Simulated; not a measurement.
# YbRb2O6, a composed functional: a self-consistent calculation at fixed positions

Program: an electronic-structure code (development build), plane waves with its own PAW datasets. The cell is a known structure type with other elements put in, at an estimated volume. It was generated, and needn't be a real material.

## Input

Lengths are in Å, energies in eV and positions fractional. Keys for the starting density, mixing and convergence are left out.

```yaml
crystal:
  lattice:
    - [2.904015, 5.029902, 0.0]
    - [-2.904015, 5.029902, 0.0]
    - [0.0, 0.0, 5.597748]
  atoms:
    - { symbol: Yb, position: [0.0, 0.0, 0.0] }
    - { symbol: Rb, position: [0.33333, 0.33334, 0.5] }
    - { symbol: Rb, position: [0.66667, 0.66666, 0.5] }
    - { symbol: O, position: [0.6278, 0.3722, 0.2764] }
    - { symbol: O, position: [0.0, 0.6278, 0.2764] }
    - { symbol: O, position: [0.3722, 0.0, 0.2764] }
    - { symbol: O, position: [0.0, 0.3722, 0.7236] }
    - { symbol: O, position: [0.3722, 0.6278, 0.7236] }
    - { symbol: O, position: [0.6278, 0.0, 0.7236] }
kpoints:
  mp_grid: { grid: [4, 4, 3], shift: [0.0, 0.0, 0.5] }
magnetization:
  spin_polarized: false
scf:
  occupations: { method: gaussian, width: 0.0754 }
  lower_state_search: standard
hamiltonian:
  pseudopotentials: { kind: paw }
  xc: { exchange: r2scan, correlation: pbe }
basis:
  ecutwfc: 500
```

## Result

- Free energy: -23747.6980 eV per cell, -2638.6331 eV per atom (its zero depends on the PAW datasets)
- Energy extrapolated to zero smearing: -23747.6790 eV per cell
- Valence electrons: 78
- k-points at the start of the run: 9
- Spin: not polarised

Electrons near each atom are the smooth valence density's integral over a sphere (radii in Å: Yb 1.40, Rb 1.40, O 0.95). The spheres may overlap, only waves up to 11 Å⁻¹ are summed, and the values aren't ionic charges.

| Atom | Electrons |
|---|---|
| Yb 1 | 21.60 |
| Rb 2 | 7.85 |
| Rb 3 | 7.85 |
| O 4 | 5.42 |
| O 5 | 5.42 |
| O 6 | 5.42 |
| O 7 | 5.42 |
| O 8 | 5.42 |
| O 9 | 5.42 |

Long-wave Fourier components of the smooth valence density, as its integral over the cell times exp(-iG·r), in electrons:

| h k l | d, Å | Re | Im |
|---|---|---|---|
| 0 0 1 | 5.598 | 1.40 | 0.00 |
| 0 1 0 | 5.030 | 9.37 | 0.00 |
| 1 0 0 | 5.030 | 9.37 | 0.00 |
| 1 1 0 | 5.030 | 9.37 | 0.00 |
| 0 1 1 | 3.741 | 23.9 | 0.00 |
| 0 1 -1 | 3.741 | 23.9 | 0.00 |
| 1 0 1 | 3.741 | 23.9 | 0.00 |
| 1 0 -1 | 3.741 | 23.9 | 0.00 |
| 1 1 1 | 3.741 | 23.9 | 0.00 |
| 1 1 -1 | 3.741 | 23.9 | 0.00 |
| 1 2 0 | 2.904 | 11.5 | 0.00 |
| 1 -1 0 | 2.904 | 11.5 | 0.00 |
| 2 1 0 | 2.904 | 11.5 | 0.00 |
| 0 0 2 | 2.799 | -0.63 | 0.00 |

This state isn't known to be the ground state.
